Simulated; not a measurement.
# TmNiSb, a composed functional: a self-consistent calculation at fixed positions

Program: an electronic-structure code (development build), plane waves with its own PAW datasets. The cell is a slab in vacuum. It was generated, and needn't be a real material.

## Input

Lengths are in Å, energies in eV and positions fractional. Keys for the starting density, mixing and convergence are left out.

```yaml
crystal:
  lattice:
    - [4.450772, 0.0, 0.0]
    - [2.524142, 3.934482, 0.0]
    - [0.0, 0.0, 12.413061]
  atoms:
    - { symbol: Tm, position: [0.702551, 0.684958, 0.246192] }
    - { symbol: Ni, position: [0.425528, 0.434767, 0.159886] }
    - { symbol: Sb, position: [0.999052, 0.076672, 0.068131] }
kpoints:
  mp_grid: { grid: [5, 5, 1], shift: [0.5, 0.5, 0.0] }
magnetization:
  spin_polarized: false
scf:
  occupations: { method: gaussian, width: 0.0319 }
  lower_state_search: "off"
hamiltonian:
  pseudopotentials: { kind: paw }
  xc: { exchange: { pbe: 0.82, b88: 0.18 }, correlation: lda }
basis:
  ecutwfc: 420
```

## Result

- Free energy: -25415.6443 eV per cell, -8471.8814 eV per atom (its zero depends on the PAW datasets)
- Energy extrapolated to zero smearing: -25415.6353 eV per cell
- Valence electrons: 56
- k-points at the start of the run: 13
- Spin: not polarised

Electrons near each atom are the smooth valence density's integral over a sphere (radii in Å: Tm 1.40, Ni 1.38, Sb 1.40). The spheres may overlap, only waves up to 11 Å⁻¹ are summed, and the values aren't ionic charges.

| Atom | Electrons |
|---|---|
| Tm 1 | 20.96 |
| Ni 2 | 17.65 |
| Sb 3 | 13.07 |

Long-wave Fourier components of the smooth valence density, as its integral over the cell times exp(-iG·r), in electrons:

| h k l | d, Å | Re | Im |
|---|---|---|---|
| 0 0 1 | 12.413 | 23.3 | -43.2 |
| 0 0 2 | 6.207 | -19.3 | -26.1 |
| 0 0 3 | 4.138 | -13.7 | 5.99 |
| 1 1 0 | 3.997 | 5.79 | -4.91 |
| 0 1 0 | 3.934 | -11.6 | 5.42 |
| 1 1 1 | 3.805 | 9.61 | 2.82 |
| 1 1 -1 | 3.805 | 17.1 | 0.08 |
| 0 1 1 | 3.751 | 9.98 | 7.59 |
| 0 1 -1 | 3.751 | -8.24 | -21.9 |
| 1 0 0 | 3.746 | -8.13 | 10.1 |
| 1 0 1 | 3.586 | 13.0 | 8.91 |
| 1 0 -1 | 3.586 | -8.92 | -15.1 |
| 1 1 2 | 3.361 | 20.4 | -10.9 |
| 1 1 -2 | 3.361 | 8.43 | 17.5 |

This state isn't known to be the ground state.
